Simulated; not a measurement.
# NaSmS2, revPBE with spin-orbit coupling: a self-consistent calculation at fixed positions

Program: an electronic-structure code (development build), plane waves with its own PAW datasets. The cell is a known structure type with other elements put in, at an estimated volume. It was generated, and needn't be a real material.

## Input

Lengths are in Å, energies in eV and positions fractional. Keys for the starting density, mixing and convergence are left out.

```yaml
crystal:
  lattice:
    - [3.96121604, 0.0, 0.0]
    - [-1.98060851, 3.43051452, 0.0]
    - [-1.98060851, 1.14350451, 7.04800348]
  atoms:
    - { symbol: Na, position: [0.0, 0.0, 0.0] }
    - { symbol: Sm, position: [0.5, 0.5, 0.5], spin: 5, spin_axis: [-0.2673, 0.15432, 0.95118] }
    - { symbol: S, position: [0.2401, 0.7599, 0.7203] }
    - { symbol: S, position: [0.7599, 0.2401, 0.2797] }
kpoints:
  mp_grid: { grid: [5, 5, 3], shift: [0.0, 0.0, 0.5] }
magnetization:
  noncollinear: true
  spin_orbit: true
scf:
  occupations: { method: fermi_dirac, width: 0.0335 }
hamiltonian:
  pseudopotentials: { kind: paw_fr }
  xc: revpbe
basis:
  ecutwfc: 420
```

## Result

- Free energy: -11564.6286 eV per cell, -2891.1571 eV per atom (its zero depends on the PAW datasets)
- Energy extrapolated to zero smearing: -11564.6138 eV per cell
- Valence electrons: 37
- k-points at the start of the run: 38
- Spin: spinor wavefunctions
- Total spin moment of the cell: about (-3.9, 2.2, 2.0) μB

Electrons near each atom are the smooth valence density's integral over a sphere (radii in Å: Na 1.40, Sm 1.40, S 1.32). The spheres may overlap, only waves up to 11 Å⁻¹ are summed, and the values aren't ionic charges. The spin moments are the program's own, under a smooth weight round each atom that overlaps its neighbours', so an atom can show some of a neighbour's spin and they needn't add up to the total.

| Atom | Electrons | Spin moment (x, y, z), μB |
|---|---|---|
| Na 1 | 8.19 | 0.01, 0.00, 0.00 |
| Sm 2 | 13.72 | -3.88, 2.23, 2.04 |
| S 3 | 5.39 | 0.08, -0.04, -0.04 |
| S 4 | 5.39 | 0.08, -0.04, -0.04 |

Long-wave Fourier components of the smooth valence density, as its integral over the cell times exp(-iG·r), in electrons:

| h k l | d, Å | Re | Im |
|---|---|---|---|
| 0 0 1 | 7.048 | -7.59 | 0.00 |
| 0 0 2 | 3.524 | 10.6 | 0.00 |
| 0 1 0 | 3.386 | -2.27 | 0.00 |
| 1 -1 -1 | 3.386 | -2.26 | 0.00 |
| 1 0 0 | 3.386 | -2.27 | 0.00 |
| 0 1 1 | 3.263 | 10.1 | 0.00 |
| 1 -1 0 | 3.263 | 10.1 | 0.00 |
| 1 0 -1 | 3.263 | 10.1 | 0.00 |
| 0 1 -1 | 2.878 | 19.7 | 0.00 |
| 1 -1 -2 | 2.878 | 19.7 | 0.00 |
| 1 0 1 | 2.878 | 19.7 | 0.00 |
| 0 1 2 | 2.664 | -0.03 | 0.00 |
| 1 -1 1 | 2.664 | -0.03 | 0.00 |
| 1 0 -2 | 2.664 | -0.03 | 0.00 |

This state isn't known to be the ground state. An open f shell has many self-consistent states, and a run often ends in a higher one.
